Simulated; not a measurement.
# C4SnOSeH6, PBE: a self-consistent calculation at fixed positions

Program: an electronic-structure code (development build), plane waves with its own PAW datasets. The system is an isolated atom, molecule or cluster in a periodic box.

## Input

Lengths are in Å, energies in eV and positions fractional. Keys for the starting density, mixing and convergence are left out.

```yaml
crystal:
  lattice:
    - [16.582458, 0.0, 0.0]
    - [0.0, 13.365955, 0.0]
    - [0.0, 0.0, 15.327786]
  atoms:
    - { symbol: C, position: [0.460257068, 0.514929399, 0.601305052] }
    - { symbol: Sn, position: [0.397097855, 0.466340953, 0.509732656] }
    - { symbol: O, position: [0.537547387, 0.561283331, 0.584414842] }
    - { symbol: C, position: [0.595660265, 0.492407286, 0.609942413] }
    - { symbol: C, position: [0.646996078, 0.432272441, 0.631768656] }
    - { symbol: C, position: [0.438597593, 0.481689942, 0.37755106] }
    - { symbol: Se, position: [0.477866845, 0.619038571, 0.357069404] }
    - { symbol: H, position: [0.440905469, 0.510431896, 0.667798493] }
    - { symbol: H, position: [0.307066266, 0.412545724, 0.531505742] }
    - { symbol: H, position: [0.692933734, 0.380961429, 0.650973461] }
    - { symbol: H, position: [0.486642139, 0.431295776, 0.364591522] }
    - { symbol: H, position: [0.389868474, 0.466730743, 0.332201507] }
    - { symbol: H, position: [0.564288604, 0.592570457, 0.345267731] }
kpoints:
  mp_grid: { grid: [1, 1, 1], shift: [0.0, 0.0, 0.0] }
magnetization:
  spin_polarized: false
scf:
  occupations: { method: fermi_dirac }
  lower_state_search: "off"
hamiltonian:
  pseudopotentials: { kind: paw }
  xc: pbe
basis:
  ecutwfc: 420
```

## Result

- Free energy: -13151.6435 eV per cell, -1011.6649 eV per atom (its zero depends on the PAW datasets)
- Energy extrapolated to zero smearing: -13151.6435 eV per cell
- Valence electrons: 58
- k-points at the start of the run: 1
- Spin: not polarised

Electrons near each atom are the smooth valence density's integral over a sphere (radii in Å: C 1.06, Sn 1.40, O 0.95, Se 1.40, H 0.66). The spheres may overlap, only waves up to 11 Å⁻¹ are summed, and the values aren't ionic charges.

| Atom | Electrons |
|---|---|
| C 1 | 4.39 |
| Sn 2 | 12.78 |
| O 3 | 5.88 |
| C 4 | 4.68 |
| C 5 | 4.50 |
| C 6 | 4.27 |
| Se 7 | 15.24 |
| H 8 | 0.89 |
| H 9 | 0.65 |
| H 10 | 0.85 |
| H 11 | 0.90 |
| H 12 | 0.88 |
| H 13 | 0.69 |

Long-wave Fourier components of the smooth valence density, as its integral over the cell times exp(-iG·r), in electrons:

| h k l | d, Å | Re | Im |
|---|---|---|---|
| 1 0 0 | 16.582 | -49.7 | -6.71 |
| 0 0 1 | 15.328 | -43.8 | -3.92 |
| 0 1 0 | 13.366 | -50.5 | 7.10 |
| 1 0 1 | 11.256 | 30.6 | 12.7 |
| 1 0 -1 | 11.256 | 43.7 | 0.94 |
| 1 1 0 | 10.406 | 43.3 | -2.59 |
| 1 -1 0 | 10.406 | 42.6 | 15.0 |
| 0 1 1 | 10.074 | 47.2 | -2.41 |
| 0 1 -1 | 10.074 | 30.2 | -4.74 |
| 1 1 1 | 8.610 | -34.0 | -3.99 |
| 1 1 -1 | 8.610 | -30.1 | 1.22 |
| 1 -1 1 | 8.610 | -20.2 | -14.6 |
| 1 -1 -1 | 8.610 | -46.3 | -8.10 |
| 2 0 0 | 8.291 | 30.5 | 12.1 |

This state isn't known to be the ground state.
